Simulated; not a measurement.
# Se2Cs3IO8, revPBE: a self-consistent calculation at fixed positions

Program: an electronic-structure code (development build), plane waves with its own PAW datasets. The cell is a known structure type with other elements put in, then strained and with its atoms displaced. It was generated, and needn't be a real material.

## Input

Lengths are in Å, energies in eV and positions fractional. Keys for the starting density, mixing and convergence are left out.

```yaml
crystal:
  lattice:
    - [6.398614, -0.028427, -0.017454]
    - [-3.223925, 5.519304, -0.004819]
    - [-0.022319, -0.020001, 8.086859]
  atoms:
    - { symbol: Se, position: [0.329077, 0.678671, 0.27584] }
    - { symbol: Se, position: [0.677953, 0.355615, 0.733879] }
    - { symbol: Cs, position: [0.323561, 0.673211, 0.820977] }
    - { symbol: Cs, position: [0.658139, 0.351273, 0.16659] }
    - { symbol: Cs, position: [0.02418, 0.003728, 0.489126] }
    - { symbol: I, position: [0.010738, 0.024592, 0.006929] }
    - { symbol: O, position: [0.312135, 0.67852, 0.480078] }
    - { symbol: O, position: [0.66985, 0.341358, 0.532678] }
    - { symbol: O, position: [0.225017, 0.383322, 0.206952] }
    - { symbol: O, position: [0.627819, 0.817399, 0.21349] }
    - { symbol: O, position: [0.149168, 0.780723, 0.20266] }
    - { symbol: O, position: [0.365788, 0.197928, 0.807331] }
    - { symbol: O, position: [0.81662, 0.638523, 0.819148] }
    - { symbol: O, position: [0.814005, 0.163487, 0.811494] }
kpoints:
  mp_grid: { grid: [3, 3, 3], shift: [0.5, 0.5, 0.0] }
magnetization:
  spin_polarized: false
scf:
  occupations: { method: fermi_dirac }
  lower_state_search: "off"
hamiltonian:
  pseudopotentials: { kind: paw }
  xc: revpbe
total_charge: -2
basis:
  ecutwfc: 420
```

## Result

- Free energy: -40027.7384 eV per cell, -2859.1242 eV per atom (its zero depends on the PAW datasets)
- Energy extrapolated to zero smearing: -40027.7373 eV per cell
- Valence electrons: 126
- k-points at the start of the run: 14
- Spin: not polarised

Electrons near each atom are the smooth valence density's integral over a sphere (radii in Å: Se 1.40, Cs 1.40, I 1.40, O 0.95). The spheres may overlap, only waves up to 11 Å⁻¹ are summed, and the values aren't ionic charges.

| Atom | Electrons |
|---|---|
| Se 1 | 17.63 |
| Se 2 | 17.09 |
| Cs 3 | 6.78 |
| Cs 4 | 6.77 |
| Cs 5 | 6.75 |
| I 6 | 15.25 |
| O 7 | 5.80 |
| O 8 | 5.82 |
| O 9 | 5.71 |
| O 10 | 5.70 |
| O 11 | 5.74 |
| O 12 | 5.64 |
| O 13 | 5.73 |
| O 14 | 5.56 |

Long-wave Fourier components of the smooth valence density, as its integral over the cell times exp(-iG·r), in electrons:

| h k l | d, Å | Re | Im |
|---|---|---|---|
| 0 0 1 | 8.087 | 11.2 | -0.99 |
| 1 -1 0 | 5.554 | -2.50 | -1.90 |
| 1 0 0 | 5.511 | -2.01 | -2.15 |
| 0 1 0 | 5.505 | -5.70 | 0.96 |
| 1 -1 -1 | 4.583 | -10.8 | 0.57 |
| 1 -1 1 | 4.573 | 39.8 | 0.41 |
| 1 0 -1 | 4.569 | 39.5 | 1.85 |
| 0 1 -1 | 4.561 | -14.7 | -2.09 |
| 0 1 1 | 4.540 | 38.7 | -4.71 |
| 1 0 1 | 4.539 | -14.5 | 1.73 |
| 0 0 2 | 4.043 | -26.5 | 2.93 |
| 1 -1 -2 | 3.272 | 26.8 | 0.93 |
| 1 0 -2 | 3.271 | 16.1 | -0.78 |
| 0 1 -2 | 3.267 | 29.5 | -4.88 |

This state isn't known to be the ground state.
